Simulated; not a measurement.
# Cl2Mo2N4, r2SCAN: a self-consistent calculation at fixed positions

Program: an electronic-structure code (development build), plane waves with its own PAW datasets. The cell is a known structure type with other elements put in, at an estimated volume. It was generated, and needn't be a real material.

## Input

Lengths are in Å, energies in eV and positions fractional. Keys for the starting density, mixing and convergence are left out.

```yaml
crystal:
  lattice:
    - [3.074817, 0.0, 0.0]
    - [-1.537403, 2.662875, 0.0]
    - [0.0, 0.0, 11.144738]
  atoms:
    - { symbol: Cl, position: [0.0, 0.0, 0.0] }
    - { symbol: Cl, position: [0.0, 0.0, 0.5] }
    - { symbol: Mo, position: [0.33333, 0.66667, 0.75] }
    - { symbol: Mo, position: [0.66666, 0.33333, 0.25] }
    - { symbol: "N", position: [0.33333, 0.66667, 0.1384] }
    - { symbol: "N", position: [0.66666, 0.33333, 0.6384] }
    - { symbol: "N", position: [0.33333, 0.66667, 0.3616] }
    - { symbol: "N", position: [0.66667, 0.33334, 0.8616] }
kpoints:
  mp_grid: { grid: [7, 7, 2], shift: [0.0, 0.0, 0.0] }
magnetization:
  spin_polarized: false
scf:
  occupations: { method: fermi_dirac }
  lower_state_search: "off"
hamiltonian:
  pseudopotentials: { kind: paw }
  xc: r2scan
basis:
  ecutwfc: 500
```

## Result

- Free energy: -13632.8825 eV per cell, -1704.1103 eV per atom (its zero depends on the PAW datasets)
- Energy extrapolated to zero smearing: -13632.7958 eV per cell
- Valence electrons: 62
- k-points at the start of the run: 16
- Spin: not polarised

Electrons near each atom are the smooth valence density's integral over a sphere (radii in Å: Cl 1.28, Mo 1.40, N 1.02). The spheres may overlap, only waves up to 11 Å⁻¹ are summed, and the values aren't ionic charges.

| Atom | Electrons |
|---|---|
| Cl 1 | 6.15 |
| Cl 2 | 6.15 |
| Mo 3 | 12.82 |
| Mo 4 | 12.82 |
| N 5 | 4.72 |
| N 6 | 4.72 |
| N 7 | 4.72 |
| N 8 | 4.72 |

Long-wave Fourier components of the smooth valence density, as its integral over the cell times exp(-iG·r), in electrons:

| h k l | d, Å | Re | Im |
|---|---|---|---|
| 0 0 2 | 5.572 | -14.5 | 0.00 |
| 0 0 4 | 2.786 | 8.65 | 0.00 |
| 0 1 0 | 2.663 | -6.90 | 0.00 |
| 1 0 0 | 2.663 | -6.90 | 0.00 |
| 1 -1 0 | 2.663 | -6.90 | 0.00 |
| 0 1 1 | 2.590 | -3.45 | 0.00 |
| 0 1 -1 | 2.590 | 3.45 | 0.00 |
| 1 0 1 | 2.590 | 3.45 | 0.00 |
| 1 0 -1 | 2.590 | -3.45 | 0.00 |
| 1 -1 1 | 2.590 | -3.45 | 0.00 |
| 1 -1 -1 | 2.590 | 3.45 | 0.00 |
| 0 1 2 | 2.403 | 11.4 | 0.00 |
| 0 1 -2 | 2.403 | 11.4 | 0.00 |
| 1 0 2 | 2.403 | 11.4 | 0.00 |

This state isn't known to be the ground state.
